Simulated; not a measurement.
# AuOK3, PBEsol with spin-orbit coupling: a self-consistent calculation at fixed positions

Program: an electronic-structure code (development build), plane waves with its own PAW datasets. The cell matches entry 1510209 of the Crystallography Open Database, at 0.968 times its volume per atom.

## Input

Lengths are in Å, energies in eV and positions fractional. Keys for the starting density, mixing and convergence are left out.

```yaml
crystal:
  lattice:
    - [5.18386028, 0.0, 0.0]
    - [0.0, 5.18386028, 0.0]
    - [0.0, 0.0, 5.18386028]
  atoms:
    - { symbol: Au, position: [0.0, 0.0, 0.0] }
    - { symbol: O, position: [0.5, 0.5, 0.5] }
    - { symbol: K, position: [0.5, 0.5, 0.0] }
    - { symbol: K, position: [0.0, 0.5, 0.5] }
    - { symbol: K, position: [0.5, 0.0, 0.5] }
kpoints:
  mp_grid: { grid: [4, 4, 4], shift: [0.5, 0.5, 0.5] }
magnetization:
  noncollinear: true
  spin_orbit: true
scf:
  occupations: { method: cold, width: 0.0225 }
hamiltonian:
  pseudopotentials: { kind: paw_fr }
  xc: pbesol
basis:
  ecutwfc: 420
```

## Result

- Free energy: -18153.5709 eV per cell, -3630.7142 eV per atom (its zero depends on the PAW datasets)
- Energy extrapolated to zero smearing: -18153.5709 eV per cell
- Valence electrons: 52
- k-points at the start of the run: 4
- Spin: spinor wavefunctions, with every site's spin moment under 0.01 μB

Electrons near each atom are the smooth valence density's integral over a sphere (radii in Å: Au 1.40, O 0.95, K 1.40). The spheres may overlap, only waves up to 11 Å⁻¹ are summed, and the values aren't ionic charges.

| Atom | Electrons |
|---|---|
| Au 1 | 17.75 |
| O 2 | 5.53 |
| K 3 | 7.89 |
| K 4 | 7.89 |
| K 5 | 7.89 |

Long-wave Fourier components of the smooth valence density, as its integral over the cell times exp(-iG·r), in electrons:

| h k l | d, Å | Re | Im |
|---|---|---|---|
| 0 0 1 | 5.184 | 3.12 | 0.00 |
| 0 1 0 | 5.184 | 3.12 | 0.00 |
| 1 0 0 | 5.184 | 3.12 | 0.00 |
| 0 1 1 | 3.666 | 13.1 | 0.00 |
| 0 1 -1 | 3.666 | 13.1 | 0.00 |
| 1 0 1 | 3.666 | 13.1 | 0.00 |
| 1 0 -1 | 3.666 | 13.1 | 0.00 |
| 1 1 0 | 3.666 | 13.1 | 0.00 |
| 1 -1 0 | 3.666 | 13.1 | 0.00 |
| 1 1 1 | 2.993 | 22.3 | 0.00 |
| 1 1 -1 | 2.993 | 22.3 | 0.00 |
| 1 -1 1 | 2.993 | 22.3 | 0.00 |
| 1 -1 -1 | 2.993 | 22.3 | 0.00 |
| 0 0 2 | 2.592 | 27.2 | 0.00 |

This state isn't known to be the ground state.
